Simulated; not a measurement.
# S4Tl3Sc, r2SCAN: a self-consistent calculation at fixed positions

Program: an electronic-structure code (development build), plane waves with its own PAW datasets. The cell is a known structure type with other elements put in, then strained and with its atoms displaced. It was generated, and needn't be a real material.

## Input

Lengths are in Å, energies in eV and positions fractional. Keys for the starting density, mixing and convergence are left out.

```yaml
crystal:
  lattice:
    - [-3.759183, 3.91627, 3.925402]
    - [3.85881, -3.94079, 4.049549]
    - [3.808293, 3.989901, -3.949922]
  atoms:
    - { symbol: S, position: [0.34493, 0.365385, 0.330523] }
    - { symbol: S, position: [0.593703, 0.022551, 0.99154] }
    - { symbol: S, position: [0.018955, 0.021484, 0.622009] }
    - { symbol: S, position: [0.014077, 0.643496, 0.98662] }
    - { symbol: Tl, position: [0.027601, 0.504043, 0.468947] }
    - { symbol: Tl, position: [0.543256, 0.029693, 0.508689] }
    - { symbol: Tl, position: [0.498801, 0.423749, 0.935322] }
    - { symbol: Sc, position: [0.022005, 0.991359, 0.054537] }
kpoints:
  mp_grid: { grid: [3, 3, 3], shift: [0.5, 0.0, 0.5] }
magnetization:
  spin_polarized: false
scf:
  occupations: { method: cold, width: 0.0888 }
  lower_state_search: "off"
hamiltonian:
  pseudopotentials: { kind: paw }
  xc: r2scan
basis:
  ecutwfc: 500
```

## Result

- Free energy: -40143.3667 eV per cell, -5017.9208 eV per atom (its zero depends on the PAW datasets)
- Energy extrapolated to zero smearing: -40143.3664 eV per cell
- Valence electrons: 74
- k-points at the start of the run: 14
- Spin: not polarised

Electrons near each atom are the smooth valence density's integral over a sphere (radii in Å: S 1.32, Tl 1.40, Sc 1.40). The spheres may overlap, only waves up to 11 Å⁻¹ are summed, and the values aren't ionic charges.

| Atom | Electrons |
|---|---|
| S 1 | 5.28 |
| S 2 | 5.08 |
| S 3 | 5.06 |
| S 4 | 5.30 |
| Tl 5 | 11.09 |
| Tl 6 | 11.11 |
| Tl 7 | 11.11 |
| Sc 8 | 9.65 |

Long-wave Fourier components of the smooth valence density, as its integral over the cell times exp(-iG·r), in electrons:

| h k l | d, Å | Re | Im |
|---|---|---|---|
| 0 1 -1 | 5.632 | 0.51 | 0.98 |
| 0 1 0 | 5.597 | 2.76 | -7.18 |
| 1 0 0 | 5.596 | 1.46 | -2.65 |
| 0 0 1 | 5.538 | 1.15 | -0.53 |
| 1 -1 0 | 5.468 | -0.77 | -4.76 |
| 1 0 -1 | 5.456 | 1.43 | 6.03 |
| 1 1 -1 | 3.986 | 21.6 | -2.65 |
| 1 -1 1 | 3.953 | 22.5 | -7.69 |
| 1 -1 -1 | 3.832 | 18.6 | -8.87 |
| 1 1 0 | 3.257 | -2.66 | 14.4 |
| 0 2 -1 | 3.257 | -5.34 | 3.87 |
| 1 0 1 | 3.236 | -4.12 | -2.20 |
| 0 1 -2 | 3.222 | -0.44 | 17.0 |
| 1 -2 1 | 3.222 | -4.07 | 6.27 |

This state isn't known to be the ground state.
